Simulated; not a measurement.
# Ag4Hg2S4, PBE: a self-consistent calculation at fixed positions

Program: an electronic-structure code (development build), plane waves with its own PAW datasets. The cell is strained, with displaced atoms. It was generated, and needn't be a real material.

## Input

Lengths are in Å, energies in eV and positions fractional. Keys for the starting density, mixing and convergence are left out.

```yaml
crystal:
  lattice:
    - [4.035443, -0.014353, 0.004168]
    - [-0.028443, 7.973028, -0.062629]
    - [-1.928942, -0.042324, 6.179608]
  atoms:
    - { symbol: Ag, position: [0.640754, 0.161537, 0.400835] }
    - { symbol: Ag, position: [0.422082, 0.665685, 0.08641] }
    - { symbol: Ag, position: [0.377743, 0.87377, 0.606299] }
    - { symbol: Ag, position: [0.649855, 0.344654, 0.926644] }
    - { symbol: Hg, position: [0.999625, 0.007003, 0.007841] }
    - { symbol: Hg, position: [0.035795, 0.471387, 0.4777] }
    - { symbol: S, position: [0.189572, 0.368869, 0.260095] }
    - { symbol: S, position: [0.832867, 0.887835, 0.235263] }
    - { symbol: S, position: [0.835378, 0.640051, 0.749326] }
    - { symbol: S, position: [0.208438, 0.123746, 0.731269] }
kpoints:
  mp_grid: { grid: [5, 3, 3], shift: [0.5, 0.5, 0.0] }
magnetization:
  spin_polarized: false
scf:
  occupations: { method: fermi_dirac }
  lower_state_search: "off"
hamiltonian:
  pseudopotentials: { kind: paw }
  xc: pbe
basis:
  ecutwfc: 420
```

## Result

- Free energy: -61593.6605 eV per cell, -6159.3660 eV per atom (its zero depends on the PAW datasets)
- Energy extrapolated to zero smearing: -61593.6603 eV per cell
- Valence electrons: 140
- k-points at the start of the run: 23
- Spin: not polarised

Electrons near each atom are the smooth valence density's integral over a sphere (radii in Å: Ag 1.40, Hg 1.40, S 1.32). The spheres may overlap, only waves up to 11 Å⁻¹ are summed, and the values aren't ionic charges.

| Atom | Electrons |
|---|---|
| Ag 1 | 18.05 |
| Ag 2 | 17.98 |
| Ag 3 | 18.06 |
| Ag 4 | 17.97 |
| Hg 5 | 18.99 |
| Hg 6 | 19.17 |
| S 7 | 6.33 |
| S 8 | 5.81 |
| S 9 | 5.24 |
| S 10 | 5.45 |

Long-wave Fourier components of the smooth valence density, as its integral over the cell times exp(-iG·r), in electrons:

| h k l | d, Å | Re | Im |
|---|---|---|---|
| 0 1 0 | 7.972 | 4.05 | -5.99 |
| 0 0 1 | 6.181 | 2.35 | -3.91 |
| 0 1 -1 | 4.923 | 4.93 | 1.46 |
| 0 1 1 | 4.848 | -1.39 | 8.63 |
| 0 2 0 | 3.986 | 9.03 | 6.33 |
| 1 0 0 | 3.853 | -6.24 | 2.27 |
| 1 0 -1 | 3.818 | -6.23 | 9.02 |
| 1 -1 0 | 3.485 | -22.3 | 4.79 |
| 1 1 0 | 3.454 | 21.6 | -6.42 |
| 1 -1 -1 | 3.446 | 23.2 | -0.83 |
| 1 1 -1 | 3.442 | 26.7 | -3.63 |
| 0 2 -1 | 3.374 | 10.1 | -6.43 |
| 0 2 1 | 3.326 | -18.5 | -3.72 |
| 0 0 2 | 3.091 | 34.9 | 0.02 |

This state isn't known to be the ground state.
